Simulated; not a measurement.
# Pr2H4, PBE: a self-consistent calculation at fixed positions

Program: an electronic-structure code (development build), plane waves with its own PAW datasets. The cell is strained, with displaced atoms. It was generated, and needn't be a real material.

## Input

Lengths are in Å, energies in eV and positions fractional. Keys for the starting density, mixing and convergence are left out.

```yaml
crystal:
  lattice:
    - [-2.794894, 0.027407, 2.804727]
    - [2.760649, -0.009416, 2.770482]
    - [-0.036823, 5.667011, 0.017991]
  atoms:
    - { symbol: Pr, position: [0.024063, 0.992689, 0.99699] }
    - { symbol: Pr, position: [0.49627, 0.513919, 0.492403] }
    - { symbol: H, position: [0.993554, 0.462358, 0.26134] }
    - { symbol: H, position: [0.497057, 0.988278, 0.734743] }
    - { symbol: H, position: [0.988888, 0.491049, 0.752266] }
    - { symbol: H, position: [0.505332, 0.992506, 0.214366] }
kpoints:
  mp_grid: { grid: [5, 5, 3], shift: [0.0, 0.0, 0.5] }
magnetization:
  spin_polarized: false
scf:
  occupations: { method: fermi_dirac }
  lower_state_search: "off"
hamiltonian:
  pseudopotentials: { kind: paw }
  xc: pbe
basis:
  ecutwfc: 420
```

## Result

- Free energy: -13934.7330 eV per cell, -2322.4555 eV per atom (its zero depends on the PAW datasets)
- Energy extrapolated to zero smearing: -13934.2597 eV per cell
- Valence electrons: 30
- k-points at the start of the run: 38
- Spin: not polarised

Electrons near each atom are the smooth valence density's integral over a sphere (radii in Å: Pr 1.40, H 0.66). The spheres may overlap, only waves up to 11 Å⁻¹ are summed, and the values aren't ionic charges.

| Atom | Electrons |
|---|---|
| Pr 1 | 10.35 |
| Pr 2 | 10.34 |
| H 3 | 0.66 |
| H 4 | 0.66 |
| H 5 | 0.66 |
| H 6 | 0.66 |

Long-wave Fourier components of the smooth valence density, as the integral over the cell of the density times exp(-iG·r), in electrons:

| h k l | d, Å | Re | Im |
|---|---|---|---|
| 0 0 1 | 5.667 | 0.08 | -0.26 |
| 1 0 0 | 3.959 | -0.09 | -1.24 |
| 0 1 0 | 3.911 | 0.05 | 0.87 |
| 1 0 1 | 3.267 | 12.2 | -0.38 |
| 0 1 -1 | 3.226 | 12.5 | -0.63 |
| 1 0 -1 | 3.225 | 11.9 | -1.16 |
| 0 1 1 | 3.212 | 12.1 | 0.17 |
| 0 0 2 | 2.833 | 7.52 | 0.35 |
| 1 1 0 | 2.787 | 7.25 | -1.24 |
| 1 -1 0 | 2.777 | 7.10 | -0.20 |
| 1 1 1 | 2.507 | -0.11 | -0.31 |
| 1 -1 1 | 2.507 | 0.09 | -1.44 |
| 1 -1 -1 | 2.481 | -0.29 | -1.12 |
| 1 0 2 | 2.319 | -0.06 | -0.41 |

This state isn't known to be the ground state. Spin polarisation was switched off, and a magnetic state may lie much lower.
